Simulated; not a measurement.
# NiMn3N, PBE: a self-consistent calculation at fixed positions

Program: an electronic-structure code (development build), plane waves with its own PAW datasets. The cell is a known structure type with other elements put in, at an estimated volume. It was generated, and needn't be a real material.

## Input

Lengths are in Å, energies in eV and positions fractional. Keys for the starting density, mixing and convergence are left out.

```yaml
crystal:
  lattice:
    - [3.888807, 0.0, 0.0]
    - [0.0, 3.888807, 0.0]
    - [0.0, 0.0, 3.888807]
  atoms:
    - { symbol: Ni, position: [0.0, 0.0, 0.0] }
    - { symbol: Mn, position: [0.0, 0.5, 0.5] }
    - { symbol: Mn, position: [0.5, 0.0, 0.5] }
    - { symbol: Mn, position: [0.5, 0.5, 0.0] }
    - { symbol: "N", position: [0.5, 0.5, 0.5] }
kpoints:
  mp_grid: { grid: [5, 5, 5], shift: [0.5, 0.5, 0.5] }
magnetization:
  spin_polarized: false
scf:
  occupations: { method: gaussian, width: 0.012 }
  lower_state_search: "off"
hamiltonian:
  pseudopotentials: { kind: paw }
  xc: pbe
basis:
  ecutwfc: 420
```

## Result

- Free energy: -17919.7889 eV per cell, -3583.9578 eV per atom (its zero depends on the PAW datasets)
- Energy extrapolated to zero smearing: -17919.7881 eV per cell
- Valence electrons: 68
- k-points at the start of the run: 10
- Spin: not polarised

Electrons near each atom are the smooth valence density's integral over a sphere (radii in Å: Ni 1.38, Mn 1.40, N 1.02). The spheres may overlap, only waves up to 11 Å⁻¹ are summed, and the values aren't ionic charges.

| Atom | Electrons |
|---|---|
| Ni 1 | 17.50 |
| Mn 2 | 14.91 |
| Mn 3 | 14.91 |
| Mn 4 | 14.91 |
| N 5 | 5.17 |

Long-wave Fourier components of the smooth valence density, as its integral over the cell times exp(-iG·r), in electrons:

| h k l | d, Å | Re | Im |
|---|---|---|---|
| 0 0 1 | 3.889 | -0.63 | 0.00 |
| 0 1 0 | 3.889 | -0.63 | 0.00 |
| 1 0 0 | 3.889 | -0.63 | 0.00 |
| 0 1 1 | 2.750 | 6.23 | 0.00 |
| 0 1 -1 | 2.750 | 6.23 | 0.00 |
| 1 0 1 | 2.750 | 6.23 | 0.00 |
| 1 0 -1 | 2.750 | 6.23 | 0.00 |
| 1 1 0 | 2.750 | 6.23 | 0.00 |
| 1 -1 0 | 2.750 | 6.23 | 0.00 |
| 1 1 1 | 2.245 | 33.9 | 0.00 |
| 1 1 -1 | 2.245 | 33.9 | 0.00 |
| 1 -1 1 | 2.245 | 33.9 | 0.00 |
| 1 -1 -1 | 2.245 | 33.9 | 0.00 |
| 0 0 2 | 1.944 | 33.9 | 0.00 |

This state isn't known to be the ground state.
